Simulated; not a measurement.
# Ca2B2O7, PBE: a self-consistent calculation at fixed positions

Program: an electronic-structure code (development build), plane waves with its own PAW datasets. The cell is a slab in vacuum. It was generated, and needn't be a real material.

## Input

Lengths are in Å, energies in eV and positions fractional. Keys for the starting density, mixing and convergence are left out.

```yaml
crystal:
  lattice:
    - [5.527907, 0.0, 0.0]
    - [-0.868941, -7.5693, 0.0]
    - [0.0, 0.0, 16.77231692]
  atoms:
    - { symbol: Ca, position: [0.307797, 0.652531, 0.43659046] }
    - { symbol: Ca, position: [0.591403, 0.989353, 0.5507836] }
    - { symbol: B, position: [0.198529, 0.168707, 0.4241974] }
    - { symbol: B, position: [0.630205, 0.440169, 0.56924511] }
    - { symbol: O, position: [0.821355, 0.598969, 0.58137157] }
    - { symbol: O, position: [0.273815, 0.148072, 0.510357] }
    - { symbol: O, position: [0.567456, 0.468793, 0.47183998] }
    - { symbol: O, position: [0.257913, 0.778706, 0.55227401] }
    - { symbol: O, position: [0.769343, 0.238341, 0.5724291] }
    - { symbol: O, position: [0.596793, 0.831712, 0.42434195] }
    - { symbol: O, position: [0.069567, 0.345931, 0.41862843] }
kpoints:
  mp_grid: { grid: [4, 3, 1], shift: [0.0, 0.0, 0.0] }
magnetization:
  spin_polarized: false
scf:
  occupations: { method: fermi_dirac }
hamiltonian:
  pseudopotentials: { kind: paw }
  xc: pbe
basis:
  ecutwfc: 420
```

## Result

- Free energy: -7905.7917 eV per cell, -718.7083 eV per atom (its zero depends on the PAW datasets)
- Energy extrapolated to zero smearing: -7905.4949 eV per cell
- Valence electrons: 68
- k-points at the start of the run: 7
- Spin: not polarised

Electrons near each atom are the smooth valence density's integral over a sphere (radii in Å: Ca 1.40, B 1.15, O 0.95). The spheres may overlap, only waves up to 11 Å⁻¹ are summed, and the values aren't ionic charges.

| Atom | Electrons |
|---|---|
| Ca 1 | 8.84 |
| Ca 2 | 8.61 |
| B 3 | 2.89 |
| B 4 | 2.89 |
| O 5 | 5.43 |
| O 6 | 5.53 |
| O 7 | 5.42 |
| O 8 | 5.36 |
| O 9 | 5.45 |
| O 10 | 5.44 |
| O 11 | 5.44 |

Long-wave Fourier components of the smooth valence density, as its integral over the cell times exp(-iG·r), in electrons:

| h k l | d, Å | Re | Im |
|---|---|---|---|
| 0 0 1 | 16.772 | -61.9 | 0.37 |
| 0 0 2 | 8.386 | 45.7 | -0.96 |
| 0 1 0 | 7.569 | -3.40 | 2.43 |
| 0 1 1 | 6.899 | 3.65 | 0.69 |
| 0 1 -1 | 6.899 | 1.60 | -4.88 |
| 0 1 2 | 5.619 | -2.57 | -4.42 |
| 0 1 -2 | 5.619 | 1.30 | 6.60 |
| 0 0 3 | 5.591 | -24.3 | 1.81 |
| 1 0 0 | 5.492 | -12.8 | -0.82 |
| 1 0 1 | 5.219 | 5.03 | 1.57 |
| 1 0 -1 | 5.219 | 19.9 | 1.23 |
| 1 -1 0 | 4.708 | -9.70 | 7.50 |
| 1 0 2 | 4.594 | 1.12 | -3.26 |
| 1 0 -2 | 4.594 | -23.9 | -2.52 |

This state isn't known to be the ground state.
